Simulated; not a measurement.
# Be2Co2, a composed functional: a self-consistent calculation at fixed positions

Program: an electronic-structure code (development build), plane waves with its own PAW datasets. The cell is strained, with displaced atoms. It was generated, and needn't be a real material.

## Input

Lengths are in Å, energies in eV and positions fractional. Keys for the starting density, mixing and convergence are left out.

```yaml
crystal:
  lattice:
    - [5.232685, 0.008597, -0.132932]
    - [0.004298, 2.63291, 0.000942]
    - [-0.066466, 0.000942, 2.546578]
  atoms:
    - { symbol: Be, position: [0.996288, 0.016946, 0.004269] }
    - { symbol: Be, position: [0.53284, 0.083872, 0.060635] }
    - { symbol: Co, position: [0.255804, 0.487933, 0.527788] }
    - { symbol: Co, position: [0.749373, 0.579113, 0.463538] }
kpoints:
  mp_grid: { grid: [4, 7, 7], shift: [0.5, 0.5, 0.5] }
magnetization:
  spin_polarized: false
scf:
  occupations: { method: fermi_dirac }
  lower_state_search: "off"
hamiltonian:
  pseudopotentials: { kind: paw }
  xc: { exchange: pbe, correlation: pbe }
basis:
  ecutwfc: 420
```

## Result

- Free energy: -10438.4943 eV per cell, -2609.6236 eV per atom (its zero depends on the PAW datasets)
- Energy extrapolated to zero smearing: -10438.4145 eV per cell
- Valence electrons: 38
- k-points at the start of the run: 98
- Spin: not polarised

Electrons near each atom are the smooth valence density's integral over a sphere (radii in Å: Be 1.31, Co 1.39). The spheres may overlap, only waves up to 11 Å⁻¹ are summed, and the values aren't ionic charges.

| Atom | Electrons |
|---|---|
| Be 1 | 2.63 |
| Be 2 | 2.94 |
| Co 3 | 17.08 |
| Co 4 | 17.40 |

Long-wave Fourier components of the smooth valence density, as its integral over the cell times exp(-iG·r), in electrons:

| h k l | d, Å | Re | Im |
|---|---|---|---|
| 1 0 0 | 5.227 | -0.59 | 0.35 |
| 0 1 0 | 2.633 | -21.2 | 4.42 |
| 2 0 0 | 2.614 | -22.5 | 0.57 |
| 0 0 1 | 2.544 | -21.7 | -0.82 |
| 1 1 0 | 2.355 | -5.52 | 1.47 |
| 1 -1 0 | 2.348 | 6.46 | 1.20 |
| 1 0 -1 | 2.335 | -3.93 | 0.12 |
| 1 0 1 | 2.243 | 4.68 | 0.20 |
| 2 0 -1 | 1.872 | 17.7 | -1.05 |
| 2 1 0 | 1.858 | 16.8 | -4.17 |
| 2 -1 0 | 1.852 | 16.6 | 2.98 |
| 0 1 1 | 1.830 | 17.2 | -3.20 |
| 0 1 -1 | 1.829 | 15.1 | -3.63 |
| 2 0 1 | 1.778 | 16.5 | -0.08 |

This state isn't known to be the ground state.
